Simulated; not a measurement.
# NiFe, a composed functional: a self-consistent calculation at fixed positions

Program: an electronic-structure code (development build), plane waves with its own PAW datasets. The cell is a known structure type with other elements put in, at an estimated volume. It was generated, and needn't be a real material.

## Input

Lengths are in Å, energies in eV and positions fractional. Keys for the starting density, mixing and convergence are left out.

```yaml
crystal:
  lattice:
    - [2.817954, 0.0, 0.0]
    - [0.0, 2.817954, 0.0]
    - [0.0, 0.0, 2.817954]
  atoms:
    - { symbol: Ni, position: [0.0, 0.0, 0.0] }
    - { symbol: Fe, position: [0.5, 0.5, 0.5] }
kpoints:
  mp_grid: { grid: [6, 6, 6], shift: [0.0, 0.0, 0.0] }
magnetization:
  spin_polarized: false
scf:
  occupations: { method: fermi_dirac }
  lower_state_search: "off"
hamiltonian:
  pseudopotentials: { kind: paw }
  xc: { exchange: r2scan, correlation: pbesol }
basis:
  ecutwfc: 500
```

## Result

- Free energy: -10338.1190 eV per cell, -5169.0595 eV per atom (its zero depends on the PAW datasets)
- Energy extrapolated to zero smearing: -10338.0556 eV per cell
- Valence electrons: 34
- k-points at the start of the run: 20
- Spin: not polarised

Electrons near each atom are the smooth valence density's integral over a sphere (radii in Å: Ni 1.38, Fe 1.40). The spheres may overlap, only waves up to 11 Å⁻¹ are summed, and the values aren't ionic charges.

| Atom | Electrons |
|---|---|
| Ni 1 | 17.94 |
| Fe 2 | 15.94 |

Long-wave Fourier components of the smooth valence density, as the integral over the cell of the density times exp(-iG·r), in electrons:

| h k l | d, Å | Re | Im |
|---|---|---|---|
| 0 0 1 | 2.818 | 2.18 | 0.00 |
| 0 1 0 | 2.818 | 2.18 | 0.00 |
| 1 0 0 | 2.818 | 2.18 | 0.00 |
| 0 1 1 | 1.993 | 18.8 | 0.00 |
| 0 1 -1 | 1.993 | 18.8 | 0.00 |
| 1 0 1 | 1.993 | 18.8 | 0.00 |
| 1 0 -1 | 1.993 | 18.8 | 0.00 |
| 1 1 0 | 1.993 | 18.8 | 0.00 |
| 1 -1 0 | 1.993 | 18.8 | 0.00 |
| 1 1 1 | 1.627 | 1.96 | 0.00 |
| 1 1 -1 | 1.627 | 1.96 | 0.00 |
| 1 -1 1 | 1.627 | 1.96 | 0.00 |
| 1 -1 -1 | 1.627 | 1.96 | 0.00 |
| 0 0 2 | 1.409 | 12.6 | 0.00 |

This state isn't known to be the ground state. Spin polarisation was switched off, and a magnetic state may lie much lower.
